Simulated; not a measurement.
# TmSi2Co2, r2SCAN: a self-consistent calculation at fixed positions

Program: an electronic-structure code (development build), plane waves with its own PAW datasets. The cell is a known structure type with other elements put in, then strained and with its atoms displaced. It was generated, and needn't be a real material.

## Input

Lengths are in Å, energies in eV and positions fractional. Keys for the starting density, mixing and convergence are left out.

```yaml
crystal:
  lattice:
    - [0.006944, 4.16828, -0.013457]
    - [4.140669, 0.006944, 0.018363]
    - [2.052819, 2.102992, -4.719566]
  atoms:
    - { symbol: Tm, position: [0.007421, 0.98176, 0.014839] }
    - { symbol: Si, position: [0.354768, 0.371317, 0.244227] }
    - { symbol: Si, position: [0.589681, 0.635249, 0.751436] }
    - { symbol: Co, position: [0.72753, 0.272897, 0.485531] }
    - { symbol: Co, position: [0.196613, 0.744124, 0.485235] }
kpoints:
  mp_grid: { grid: [5, 5, 4], shift: [0.0, 0.5, 0.0] }
magnetization:
  spin_polarized: false
scf:
  occupations: { method: fermi_dirac }
  lower_state_search: standard
hamiltonian:
  pseudopotentials: { kind: paw }
  xc: r2scan
basis:
  ecutwfc: 500
```

## Result

- Free energy: -24465.5067 eV per cell, -4893.1013 eV per atom (its zero depends on the PAW datasets)
- Energy extrapolated to zero smearing: -24465.3141 eV per cell
- Valence electrons: 65
- k-points at the start of the run: 51
- Spin: not polarised

Electrons near each atom are the smooth valence density's integral over a sphere (radii in Å: Tm 1.40, Si 1.40, Co 1.39). The spheres may overlap, only waves up to 11 Å⁻¹ are summed, and the values aren't ionic charges.

| Atom | Electrons |
|---|---|
| Tm 1 | 20.82 |
| Si 2 | 3.69 |
| Si 3 | 3.58 |
| Co 4 | 16.78 |
| Co 5 | 16.78 |

Long-wave Fourier components of the smooth valence density, as its integral over the cell times exp(-iG·r), in electrons:

| h k l | d, Å | Re | Im |
|---|---|---|---|
| 0 0 1 | 4.722 | -10.5 | -4.55 |
| 1 0 1 | 3.822 | 12.5 | -3.89 |
| 0 1 0 | 3.804 | 12.6 | 2.23 |
| 1 0 0 | 3.804 | 17.7 | -0.68 |
| 0 1 1 | 3.780 | 17.5 | 0.50 |
| 1 1 1 | 2.942 | -6.08 | -6.81 |
| 1 -1 0 | 2.933 | -6.64 | -9.33 |
| 1 0 2 | 2.520 | 16.5 | -2.18 |
| 0 1 -1 | 2.517 | 16.6 | 2.58 |
| 1 0 -1 | 2.504 | 12.5 | 0.43 |
| 1 -1 1 | 2.503 | 34.5 | 4.98 |
| 1 1 0 | 2.499 | 35.9 | 5.06 |
| 1 1 2 | 2.495 | 34.7 | 6.39 |
| 0 1 2 | 2.495 | 12.5 | -1.27 |

This state isn't known to be the ground state.
